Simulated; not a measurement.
# KRhRb2F6, a composed functional: a self-consistent calculation at fixed positions

Program: an electronic-structure code (development build), plane waves with its own PAW datasets. The cell is a known structure type with other elements put in, then strained and with its atoms displaced. It was generated, and needn't be a real material.

## Input

Lengths are in Å, energies in eV and positions fractional. Keys for the starting density, mixing and convergence are left out.

```yaml
crystal:
  lattice:
    - [-0.003661, 4.374988, 4.539166]
    - [4.325213, 0.09387, 4.441635]
    - [4.404159, 4.356402, 0.014925]
  atoms:
    - { symbol: K, position: [0.490221, 0.509653, 0.49676] }
    - { symbol: Rh, position: [1.4e-05, 0.996429, 0.967615] }
    - { symbol: Rb, position: [0.269325, 0.242666, 0.266011] }
    - { symbol: Rb, position: [0.7824, 0.715492, 0.744937] }
    - { symbol: F, position: [0.730915, 0.240184, 0.230016] }
    - { symbol: F, position: [0.241381, 0.732815, 0.253496] }
    - { symbol: F, position: [0.22385, 0.765173, 0.767035] }
    - { symbol: F, position: [0.769588, 0.203076, 0.776807] }
    - { symbol: F, position: [0.205797, 0.249551, 0.747065] }
    - { symbol: F, position: [0.759216, 0.769164, 0.24442] }
kpoints:
  mp_grid: { grid: [4, 4, 4], shift: [0.0, 0.0, 0.0] }
magnetization:
  spin_polarized: false
scf:
  occupations: { method: cold, width: 0.0986 }
  lower_state_search: "off"
hamiltonian:
  pseudopotentials: { kind: paw }
  xc: { exchange: { slater: 0.23, b88: 0.77 }, correlation: lyp }
basis:
  ecutwfc: 420
```

## Result

- Free energy: -19226.7402 eV per cell, -1922.6740 eV per atom (its zero depends on the PAW datasets)
- Energy extrapolated to zero smearing: -19226.7402 eV per cell
- Valence electrons: 86
- k-points at the start of the run: 36
- Spin: not polarised

Electrons near each atom are the smooth valence density's integral over a sphere (radii in Å: K 1.40, Rh 1.40, Rb 1.40, F 0.96). The spheres may overlap, only waves up to 11 Å⁻¹ are summed, and the values aren't ionic charges.

| Atom | Electrons |
|---|---|
| K 1 | 8.13 |
| Rh 2 | 16.52 |
| Rb 3 | 7.45 |
| Rb 4 | 7.45 |
| F 5 | 6.65 |
| F 6 | 6.67 |
| F 7 | 6.74 |
| F 8 | 6.76 |
| F 9 | 6.67 |
| F 10 | 6.66 |

Long-wave Fourier components of the smooth valence density, as its integral over the cell times exp(-iG·r), in electrons:

| h k l | d, Å | Re | Im |
|---|---|---|---|
| 1 0 0 | 5.110 | 11.1 | -0.28 |
| 1 1 1 | 5.108 | 14.0 | 3.34 |
| 0 0 1 | 5.084 | 8.29 | 2.46 |
| 0 1 0 | 4.963 | 8.75 | 0.79 |
| 1 1 0 | 4.481 | 20.7 | 3.76 |
| 0 1 1 | 4.365 | 20.5 | 2.56 |
| 1 0 1 | 4.317 | 20.2 | 10.7 |
| 1 0 -1 | 3.157 | 13.9 | -4.84 |
| 2 1 1 | 3.150 | 13.9 | 1.53 |
| 1 2 1 | 3.098 | 13.4 | 4.53 |
| 1 1 2 | 3.097 | 12.7 | 3.67 |
| 0 1 -1 | 3.070 | 13.7 | -3.47 |
| 1 -1 0 | 3.043 | 13.2 | 0.58 |
| 2 1 0 | 2.716 | 1.63 | -0.71 |

This state isn't known to be the ground state.
